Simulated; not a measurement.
# Sr4Li4Sb4, r2SCAN: a self-consistent calculation at fixed positions

Program: an electronic-structure code (development build), plane waves with its own PAW datasets. The cell is a slab in vacuum. It was generated, and needn't be a real material.

## Input

Lengths are in Å, energies in eV and positions fractional. Keys for the starting density, mixing and convergence are left out.

```yaml
crystal:
  lattice:
    - [4.973058, 0.0, 0.0]
    - [0.036274, 8.648451, 0.0]
    - [0.0, 0.0, 19.667166]
  atoms:
    - { symbol: Sr, position: [0.253438, 0.287351, 0.178415] }
    - { symbol: Sr, position: [0.732395, 0.805195, 0.383582] }
    - { symbol: Sr, position: [0.256366, 0.213778, 0.384806] }
    - { symbol: Sr, position: [0.743485, 0.712475, 0.170819] }
    - { symbol: Li, position: [0.793586, 0.423612, 0.321793] }
    - { symbol: Li, position: [0.229909, 0.908524, 0.243178] }
    - { symbol: Li, position: [0.763598, 0.068838, 0.106314] }
    - { symbol: Li, position: [0.249326, 0.57831, 0.044115] }
    - { symbol: Sb, position: [0.25948, 0.572968, 0.292877] }
    - { symbol: Sb, position: [0.719395, 0.101603, 0.274181] }
    - { symbol: Sb, position: [0.266762, 0.921982, 0.081832] }
    - { symbol: Sb, position: [0.753252, 0.401198, 0.060584] }
kpoints:
  mp_grid: { grid: [4, 2, 1], shift: [0.0, 0.0, 0.0] }
magnetization:
  spin_polarized: false
scf:
  occupations: { method: fermi_dirac }
  lower_state_search: "off"
hamiltonian:
  pseudopotentials: { kind: paw }
  xc: r2scan
basis:
  ecutwfc: 500
```

## Result

- Free energy: -41044.7923 eV per cell, -3420.3994 eV per atom (its zero depends on the PAW datasets)
- Energy extrapolated to zero smearing: -41044.6621 eV per cell
- Valence electrons: 112
- k-points at the start of the run: 6
- Spin: not polarised

Electrons near each atom are the smooth valence density's integral over a sphere (radii in Å: Sr 1.40, Li 1.40, Sb 1.40). The spheres may overlap, only waves up to 11 Å⁻¹ are summed, and the values aren't ionic charges.

| Atom | Electrons |
|---|---|
| Sr 1 | 7.98 |
| Sr 2 | 7.93 |
| Sr 3 | 7.95 |
| Sr 4 | 7.97 |
| Li 5 | 2.60 |
| Li 6 | 2.51 |
| Li 7 | 2.56 |
| Li 8 | 2.42 |
| Sb 9 | 13.16 |
| Sb 10 | 13.17 |
| Sb 11 | 13.07 |
| Sb 12 | 13.06 |

Long-wave Fourier components of the smooth valence density, as the integral over the cell of the density times exp(-iG·r), in electrons:

| h k l | d, Å | Re | Im |
|---|---|---|---|
| 0 0 1 | 19.667 | 19.0 | -80.2 |
| 0 0 2 | 9.834 | -18.2 | -9.43 |
| 0 1 0 | 8.649 | 0.62 | -3.71 |
| 0 1 1 | 7.917 | -5.26 | -2.16 |
| 0 1 -1 | 7.917 | -0.51 | 0.78 |
| 0 0 3 | 6.556 | 17.8 | -16.0 |
| 0 1 2 | 6.494 | -0.25 | -0.28 |
| 0 1 -2 | 6.494 | -1.73 | 1.70 |
| 0 1 3 | 5.224 | -4.73 | -5.58 |
| 0 1 -3 | 5.224 | -8.33 | 0.79 |
| 1 0 0 | 4.973 | -4.47 | -0.26 |
| 0 0 4 | 4.917 | -7.10 | -29.3 |
| 1 0 1 | 4.821 | -0.89 | 4.80 |
| 1 0 -1 | 4.821 | 1.16 | -2.45 |

This state isn't known to be the ground state.
